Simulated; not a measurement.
# Ru2Se2, PBE: a self-consistent calculation at fixed positions

Program: an electronic-structure code (development build), plane waves with its own PAW datasets. The cell is a known structure type with other elements put in, then strained and with its atoms displaced. It was generated, and needn't be a real material.

## Input

Lengths are in Å, energies in eV and positions fractional. Keys for the starting density, mixing and convergence are left out.

```yaml
crystal:
  lattice:
    - [1.86015, 3.200252, -0.011905]
    - [-1.847742, 3.193089, -0.037449]
    - [0.035233, -0.039303, 5.135616]
  atoms:
    - { symbol: Ru, position: [0.944601, 0.029819, 0.991365] }
    - { symbol: Ru, position: [0.975917, 0.053997, 0.507656] }
    - { symbol: Se, position: [0.337192, 0.303797, 0.233471] }
    - { symbol: Se, position: [0.642985, 0.682718, 0.748809] }
kpoints:
  mp_grid: { grid: [6, 6, 4], shift: [0.5, 0.0, 0.5] }
magnetization:
  spin_polarized: false
scf:
  occupations: { method: fermi_dirac }
  lower_state_search: "off"
hamiltonian:
  pseudopotentials: { kind: paw }
  xc: pbe
basis:
  ecutwfc: 420
```

## Result

- Free energy: -22694.3273 eV per cell, -5673.5818 eV per atom (its zero depends on the PAW datasets)
- Energy extrapolated to zero smearing: -22694.2718 eV per cell
- Valence electrons: 64
- k-points at the start of the run: 72
- Spin: not polarised

Electrons near each atom are the smooth valence density's integral over a sphere (radii in Å: Ru 1.40, Se 1.40). The spheres may overlap, only waves up to 11 Å⁻¹ are summed, and the values aren't ionic charges.

| Atom | Electrons |
|---|---|
| Ru 1 | 15.71 |
| Ru 2 | 15.60 |
| Se 3 | 15.52 |
| Se 4 | 15.59 |

Long-wave Fourier components of the smooth valence density, as its integral over the cell times exp(-iG·r), in electrons:

| h k l | d, Å | Re | Im |
|---|---|---|---|
| 0 0 1 | 5.135 | 1.32 | 1.43 |
| 1 0 0 | 3.213 | 6.91 | 4.28 |
| 0 1 0 | 3.202 | 11.4 | -5.73 |
| 1 1 0 | 3.196 | 7.88 | -1.57 |
| 0 1 -1 | 2.741 | 18.6 | 0.18 |
| 1 1 -1 | 2.732 | -17.4 | 1.35 |
| 1 0 1 | 2.729 | -17.7 | 0.58 |
| 1 0 -1 | 2.719 | 15.8 | 0.91 |
| 1 1 1 | 2.695 | 16.1 | 6.57 |
| 0 1 1 | 2.693 | -18.3 | 0.30 |
| 0 0 2 | 2.567 | -2.72 | -2.07 |
| 0 1 -2 | 2.022 | 18.6 | -3.68 |
| 1 1 -2 | 2.017 | 19.0 | -0.27 |
| 1 0 2 | 2.010 | 18.6 | 4.25 |

This state isn't known to be the ground state.
